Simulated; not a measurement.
# Ni2Ga2LaN4Be4Ca2, PBE: a self-consistent calculation at fixed positions

Program: an electronic-structure code (development build), plane waves with its own PAW datasets. The cell is a stack of two films. It was generated, and needn't be a real material.

## Input

Lengths are in Å, energies in eV and positions fractional. Keys for the starting density, mixing and convergence are left out.

```yaml
crystal:
  lattice:
    - [4.802862, 0.019714, 0.009109]
    - [-2.204052, 5.122372, -0.007968]
    - [0.016799, -0.006509, 8.958299]
  atoms:
    - { symbol: Ni, position: [0.300134, 0.400535, 0.367572] }
    - { symbol: Ni, position: [0.748257, 0.268142, 0.151482] }
    - { symbol: Ga, position: [0.921218, 0.619461, 0.321472] }
    - { symbol: Ga, position: [0.121979, 0.034834, 0.215159] }
    - { symbol: La, position: [0.43371, 0.6786, 0.055119] }
    - { symbol: "N", position: [0.269584, 0.573888, 0.611954] }
    - { symbol: "N", position: [0.718247, 0.155912, 0.52056] }
    - { symbol: "N", position: [0.746901, 0.786007, 0.778619] }
    - { symbol: "N", position: [0.302638, 0.227878, 0.85649] }
    - { symbol: Be, position: [0.019256, 0.900958, 0.875526] }
    - { symbol: Be, position: [0.454365, 0.52628, 0.752683] }
    - { symbol: Be, position: [0.981889, 0.460146, 0.502595] }
    - { symbol: Be, position: [0.588482, 0.8421, 0.626835] }
    - { symbol: Ca, position: [0.87791, 0.341788, 0.817218] }
    - { symbol: Ca, position: [0.159035, 0.030585, 0.573598] }
kpoints:
  mp_grid: { grid: [4, 4, 2], shift: [0.0, 0.5, 0.0] }
magnetization:
  spin_polarized: false
scf:
  occupations: { method: fermi_dirac }
  lower_state_search: "off"
hamiltonian:
  pseudopotentials: { kind: paw }
  xc: pbe
basis:
  ecutwfc: 420
```

## Result

- Free energy: -31040.2039 eV per cell, -2069.3469 eV per atom (its zero depends on the PAW datasets)
- Energy extrapolated to zero smearing: -31040.0963 eV per cell
- Valence electrons: 121
- k-points at the start of the run: 16
- Spin: not polarised

Electrons near each atom are the smooth valence density's integral over a sphere (radii in Å: Ni 1.38, Ga 1.40, La 1.40, N 1.02, Be 1.31, Ca 1.40). The spheres may overlap, only waves up to 11 Å⁻¹ are summed, and the values aren't ionic charges.

| Atom | Electrons |
|---|---|
| Ni 1 | 17.54 |
| Ni 2 | 17.36 |
| Ga 3 | 12.36 |
| Ga 4 | 12.09 |
| La 5 | 8.18 |
| N 6 | 5.03 |
| N 7 | 4.72 |
| N 8 | 5.14 |
| N 9 | 4.75 |
| Be 10 | 3.07 |
| Be 11 | 3.77 |
| Be 12 | 3.62 |
| Be 13 | 3.24 |
| Ca 14 | 8.61 |
| Ca 15 | 8.62 |

Long-wave Fourier components of the smooth valence density, as its integral over the cell times exp(-iG·r), in electrons:

| h k l | d, Å | Re | Im |
|---|---|---|---|
| 0 0 1 | 8.958 | -6.08 | -24.5 |
| 0 1 0 | 5.131 | -12.7 | -22.0 |
| 0 0 2 | 4.479 | -18.6 | 0.43 |
| 0 1 -1 | 4.455 | 14.5 | -9.43 |
| 0 1 1 | 4.450 | -4.95 | 5.44 |
| 1 0 0 | 4.420 | 12.9 | -4.82 |
| 1 -1 0 | 4.278 | 4.13 | 0.11 |
| 1 0 1 | 3.968 | -7.29 | 10.3 |
| 1 0 -1 | 3.959 | -2.65 | 22.9 |
| 1 -1 1 | 3.866 | -20.0 | -0.06 |
| 1 -1 -1 | 3.854 | -1.83 | -0.79 |
| 0 1 -2 | 3.377 | 4.42 | 25.3 |
| 0 1 2 | 3.372 | 0.34 | -18.1 |
| 1 0 2 | 3.151 | -1.96 | -3.69 |

This state isn't known to be the ground state.
